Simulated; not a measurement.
# Yb4In2Ge4, PBEsol: a self-consistent calculation at fixed positions

Program: an electronic-structure code (development build), plane waves with its own PAW datasets. The cell matches entry 4000654 of the Crystallography Open Database, at 0.973 times its volume per atom.

## Input

Lengths are in Å, energies in eV and positions fractional. Keys for the starting density, mixing and convergence are left out.

```yaml
crystal:
  lattice:
    - [7.132492, 0.0, 0.0]
    - [0.0, 7.132492, 0.0]
    - [0.0, 0.0, 4.263146]
  atoms:
    - { symbol: Yb, position: [0.17477, 0.67477, 0.5] }
    - { symbol: Yb, position: [0.32523, 0.17477, 0.5] }
    - { symbol: Yb, position: [0.82523, 0.32523, 0.5] }
    - { symbol: Yb, position: [0.67477, 0.82523, 0.5] }
    - { symbol: In, position: [0.0, 0.0, 0.0] }
    - { symbol: In, position: [0.5, 0.5, 0.0] }
    - { symbol: Ge, position: [0.377, 0.877, 0.0] }
    - { symbol: Ge, position: [0.123, 0.377, 0.0] }
    - { symbol: Ge, position: [0.623, 0.123, 0.0] }
    - { symbol: Ge, position: [0.877, 0.623, 0.0] }
kpoints:
  mp_grid: { grid: [3, 3, 4], shift: [0.5, 0.5, 0.5] }
magnetization:
  spin_polarized: false
scf:
  occupations: { method: cold, width: 0.0898 }
  lower_state_search: "off"
hamiltonian:
  pseudopotentials: { kind: paw }
  xc: pbesol
basis:
  ecutwfc: 420
```

## Result

- Free energy: -82777.5246 eV per cell, -8277.7525 eV per atom (its zero depends on the PAW datasets)
- Energy extrapolated to zero smearing: -82777.6718 eV per cell
- Valence electrons: 178
- k-points at the start of the run: 6
- Spin: not polarised

Electrons near each atom are the smooth valence density's integral over a sphere (radii in Å: Yb 1.40, In 1.40, Ge 1.40). The spheres may overlap, only waves up to 11 Å⁻¹ are summed, and the values aren't ionic charges.

| Atom | Electrons |
|---|---|
| Yb 1 | 22.12 |
| Yb 2 | 22.12 |
| Yb 3 | 22.12 |
| Yb 4 | 22.12 |
| In 5 | 11.46 |
| In 6 | 11.46 |
| Ge 7 | 13.14 |
| Ge 8 | 13.14 |
| Ge 9 | 13.14 |
| Ge 10 | 13.14 |

Long-wave Fourier components of the smooth valence density, as its integral over the cell times exp(-iG·r), in electrons:

| h k l | d, Å | Re | Im |
|---|---|---|---|
| 1 1 0 | 5.043 | -20.8 | 0.00 |
| 1 -1 0 | 5.043 | -20.8 | 0.00 |
| 0 0 1 | 4.263 | -12.9 | 0.00 |
| 0 2 0 | 3.566 | -23.8 | 0.00 |
| 2 0 0 | 3.566 | -23.8 | 0.00 |
| 1 1 1 | 3.256 | 9.67 | 0.00 |
| 1 1 -1 | 3.256 | 9.67 | 0.00 |
| 1 -1 1 | 3.256 | 9.67 | 0.00 |
| 1 -1 -1 | 3.256 | 9.67 | 0.00 |
| 1 2 0 | 3.190 | -21.0 | 0.00 |
| 1 -2 0 | 3.190 | 21.0 | 0.00 |
| 2 1 0 | 3.190 | 21.0 | 0.00 |
| 2 -1 0 | 3.190 | -21.0 | 0.00 |
| 0 2 1 | 2.735 | 51.0 | 0.00 |

This state isn't known to be the ground state.
